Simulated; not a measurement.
# Re3N, PBEsol with spin-orbit coupling: a self-consistent calculation at fixed positions

Program: an electronic-structure code (development build), plane waves with its own PAW datasets. The cell is a known structure type with other elements put in, at an estimated volume. It was generated, and needn't be a real material.

## Input

Lengths are in Å, energies in eV and positions fractional. Keys for the starting density, mixing and convergence are left out.

```yaml
crystal:
  lattice:
    - [3.850719, 0.0, 0.0]
    - [0.0, 3.850719, 0.0]
    - [0.0, 0.0, 3.850719]
  atoms:
    - { symbol: Re, position: [0.5, 0.0, 0.0] }
    - { symbol: Re, position: [0.0, 0.5, 0.0] }
    - { symbol: Re, position: [0.0, 0.0, 0.5] }
    - { symbol: "N", position: [0.0, 0.0, 0.0] }
kpoints:
  mp_grid: { grid: [5, 5, 5], shift: [0.5, 0.5, 0.5] }
magnetization:
  noncollinear: true
  spin_orbit: true
scf:
  occupations: { method: fermi_dirac }
hamiltonian:
  pseudopotentials: { kind: paw_fr }
  xc: pbesol
basis:
  ecutwfc: 420
```

## Result

- Free energy: -32664.9359 eV per cell, -8166.2340 eV per atom (its zero depends on the PAW datasets)
- Energy extrapolated to zero smearing: -32664.8896 eV per cell
- Valence electrons: 50
- k-points at the start of the run: 10
- Spin: spinor wavefunctions, with every site's spin moment under 0.01 μB

Electrons near each atom are the smooth valence density's integral over a sphere (radii in Å: Re 1.40, N 1.02). The spheres may overlap, only waves up to 11 Å⁻¹ are summed, and the values aren't ionic charges.

| Atom | Electrons |
|---|---|
| Re 1 | 14.33 |
| Re 2 | 14.33 |
| Re 3 | 14.33 |
| N 4 | 5.91 |

Long-wave Fourier components of the smooth valence density, as the integral over the cell of the density times exp(-iG·r), in electrons:

| h k l | d, Å | Re | Im |
|---|---|---|---|
| 0 0 1 | 3.851 | 13.9 | 0.00 |
| 0 1 0 | 3.851 | 13.9 | 0.00 |
| 1 0 0 | 3.851 | 13.9 | 0.00 |
| 0 1 1 | 2.723 | -4.27 | 0.00 |
| 0 1 -1 | 2.723 | -4.27 | 0.00 |
| 1 0 1 | 2.723 | -4.27 | 0.00 |
| 1 0 -1 | 2.723 | -4.27 | 0.00 |
| 1 1 0 | 2.723 | -4.27 | 0.00 |
| 1 -1 0 | 2.723 | -4.27 | 0.00 |
| 1 1 1 | 2.223 | -14.0 | 0.00 |
| 1 1 -1 | 2.223 | -14.0 | 0.00 |
| 1 -1 1 | 2.223 | -14.0 | 0.00 |
| 1 -1 -1 | 2.223 | -14.0 | 0.00 |
| 0 0 2 | 1.925 | 14.7 | 0.00 |

This state isn't known to be the ground state.
